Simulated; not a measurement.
# Yb2Si2O6Se, r2SCAN: a self-consistent calculation at fixed positions

Program: an electronic-structure code (development build), plane waves with its own PAW datasets. The cell is a crystal's, with a point defect. It was generated, and needn't be a real material.

## Input

Lengths are in Å, energies in eV and positions fractional. Keys for the starting density, mixing and convergence are left out.

```yaml
crystal:
  lattice:
    - [3.63866, 4.695494, 0.018396]
    - [3.616139, -4.678233, 0.015832]
    - [1.030035, 0.001177, -4.871776]
  atoms:
    - { symbol: Yb, position: [0.287563, 0.679966, 0.021295] }
    - { symbol: Yb, position: [0.691403, 0.313826, 0.997928] }
    - { symbol: Si, position: [0.197582, 0.214973, 0.593616] }
    - { symbol: Si, position: [0.761828, 0.772843, 0.44614] }
    - { symbol: O, position: [0.001394, 0.005167, 0.500363] }
    - { symbol: Se, position: [0.376245, 0.373591, 0.284659] }
    - { symbol: O, position: [0.62146, 0.592692, 0.703644] }
    - { symbol: O, position: [0.390651, 0.075665, 0.796521] }
    - { symbol: O, position: [0.893719, 0.629473, 0.195073] }
    - { symbol: O, position: [0.598978, 0.920209, 0.235787] }
    - { symbol: O, position: [0.081967, 0.389481, 0.80083] }
kpoints:
  mp_grid: { grid: [3, 3, 4], shift: [0.5, 0.0, 0.0] }
magnetization:
  spin_polarized: false
scf:
  occupations: { method: fermi_dirac }
  lower_state_search: standard
hamiltonian:
  pseudopotentials: { kind: paw }
  xc: r2scan
basis:
  ecutwfc: 500
```

## Result

- Free energy: -37786.9122 eV per cell, -3435.1738 eV per atom (its zero depends on the PAW datasets)
- Energy extrapolated to zero smearing: -37786.6787 eV per cell
- Valence electrons: 108
- k-points at the start of the run: 19
- Spin: not polarised

Electrons near each atom are the smooth valence density's integral over a sphere (radii in Å: Yb 1.40, Si 1.40, O 0.95, Se 1.40). The spheres may overlap, only waves up to 11 Å⁻¹ are summed, and the values aren't ionic charges.

| Atom | Electrons |
|---|---|
| Yb 1 | 22.09 |
| Yb 2 | 22.14 |
| Si 3 | 6.37 |
| Si 4 | 5.72 |
| O 5 | 5.89 |
| Se 6 | 16.12 |
| O 7 | 5.90 |
| O 8 | 5.66 |
| O 9 | 5.73 |
| O 10 | 5.70 |
| O 11 | 5.77 |

Long-wave Fourier components of the smooth valence density, as its integral over the cell times exp(-iG·r), in electrons:

| h k l | d, Å | Re | Im |
|---|---|---|---|
| 1 0 0 | 5.675 | -19.7 | -6.45 |
| 0 1 0 | 5.649 | -23.4 | -6.94 |
| 0 0 1 | 4.877 | 31.8 | -10.3 |
| 1 -1 0 | 4.687 | -8.14 | -2.54 |
| 1 0 1 | 4.034 | -14.3 | 6.73 |
| 0 1 1 | 4.026 | -14.7 | 5.68 |
| 1 1 0 | 3.553 | 19.0 | 9.08 |
| 1 0 -1 | 3.435 | -9.72 | -6.47 |
| 0 1 -1 | 3.428 | -20.6 | -4.16 |
| 1 -1 -1 | 3.380 | -40.3 | 3.56 |
| 1 -1 1 | 3.378 | -36.2 | -8.41 |
| 1 1 1 | 3.195 | 44.8 | 1.03 |
| 2 -1 0 | 2.865 | 22.6 | -0.08 |
| 1 -2 0 | 2.855 | 18.3 | 6.19 |

This state isn't known to be the ground state.
